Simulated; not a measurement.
# RbHgN3O6, PBE: a self-consistent calculation at fixed positions

Program: an electronic-structure code (development build), plane waves with its own PAW datasets. The cell is a slab in vacuum. It was generated, and needn't be a real material.

## Input

Lengths are in Å, energies in eV and positions fractional. Keys for the starting density, mixing and convergence are left out.

```yaml
crystal:
  lattice:
    - [5.313564, 0.0, 0.0]
    - [0.034139, -5.34501, 0.0]
    - [0.0, 0.0, 21.06173134]
  atoms:
    - { symbol: Rb, position: [0.01329, 0.002559, 0.58091814] }
    - { symbol: Hg, position: [0.46848, 0.492804, 0.46790246] }
    - { symbol: "N", position: [0.495065, 0.993002, 0.4594507] }
    - { symbol: "N", position: [0.025213, 0.500692, 0.45907143] }
    - { symbol: "N", position: [0.532016, 0.478804, 0.5961199] }
    - { symbol: O, position: [0.229311, 0.981283, 0.46310027] }
    - { symbol: O, position: [0.7841, 0.005299, 0.47510293] }
    - { symbol: O, position: [0.994305, 0.487749, 0.40357556] }
    - { symbol: O, position: [0.982807, 0.505052, 0.52610397] }
    - { symbol: O, position: [0.499665, 0.264804, 0.58826171] }
    - { symbol: O, position: [0.489862, 0.732357, 0.59642444] }
kpoints:
  mp_grid: { grid: [4, 4, 1], shift: [0.0, 0.5, 0.0] }
magnetization:
  spin_polarized: false
scf:
  occupations: { method: gaussian, width: 0.091 }
  lower_state_search: "off"
hamiltonian:
  pseudopotentials: { kind: paw }
  xc: pbe
efield:
  axis: 3
  dipole_correction: true
  amplitude: -0.093
basis:
  ecutwfc: 420
```

## Result

- Free energy: -21616.3277 eV per cell, -1965.1207 eV per atom (its zero depends on the PAW datasets)
- Energy extrapolated to zero smearing: -21616.3059 eV per cell
- Valence electrons: 80
- k-points at the start of the run: 8
- Spin: not polarised

Electrons near each atom are the smooth valence density's integral over a sphere (radii in Å: Rb 1.40, Hg 1.40, N 1.02, O 0.95). The spheres may overlap, only waves up to 11 Å⁻¹ are summed, and the values aren't ionic charges.

| Atom | Electrons |
|---|---|
| Rb 1 | 7.50 |
| Hg 2 | 18.53 |
| N 3 | 4.79 |
| N 4 | 5.71 |
| N 5 | 5.91 |
| O 6 | 5.56 |
| O 7 | 5.42 |
| O 8 | 5.95 |
| O 9 | 5.56 |
| O 10 | 6.04 |
| O 11 | 5.63 |

Long-wave Fourier components of the smooth valence density, as the integral over the cell of the density times exp(-iG·r), in electrons:

| h k l | d, Å | Re | Im |
|---|---|---|---|
| 0 0 1 | 21.062 | -73.2 | 2.39 |
| 0 0 2 | 10.531 | 55.1 | -2.01 |
| 0 0 3 | 7.021 | -31.9 | -2.49 |
| 0 1 0 | 5.345 | -15.2 | -0.89 |
| 1 0 0 | 5.314 | -12.4 | -3.34 |
| 0 0 4 | 5.265 | 10.5 | 10.4 |
| 0 1 1 | 5.181 | 13.7 | 4.50 |
| 0 1 -1 | 5.181 | 14.1 | -2.73 |
| 1 0 1 | 5.152 | 10.0 | -0.96 |
| 1 0 -1 | 5.152 | 12.6 | 7.42 |
| 0 1 2 | 4.766 | -10.3 | -6.93 |
| 0 1 -2 | 4.766 | -10.6 | 5.29 |
| 1 0 2 | 4.744 | -6.08 | 2.62 |
| 1 0 -2 | 4.744 | -11.0 | -8.35 |

This state isn't known to be the ground state.
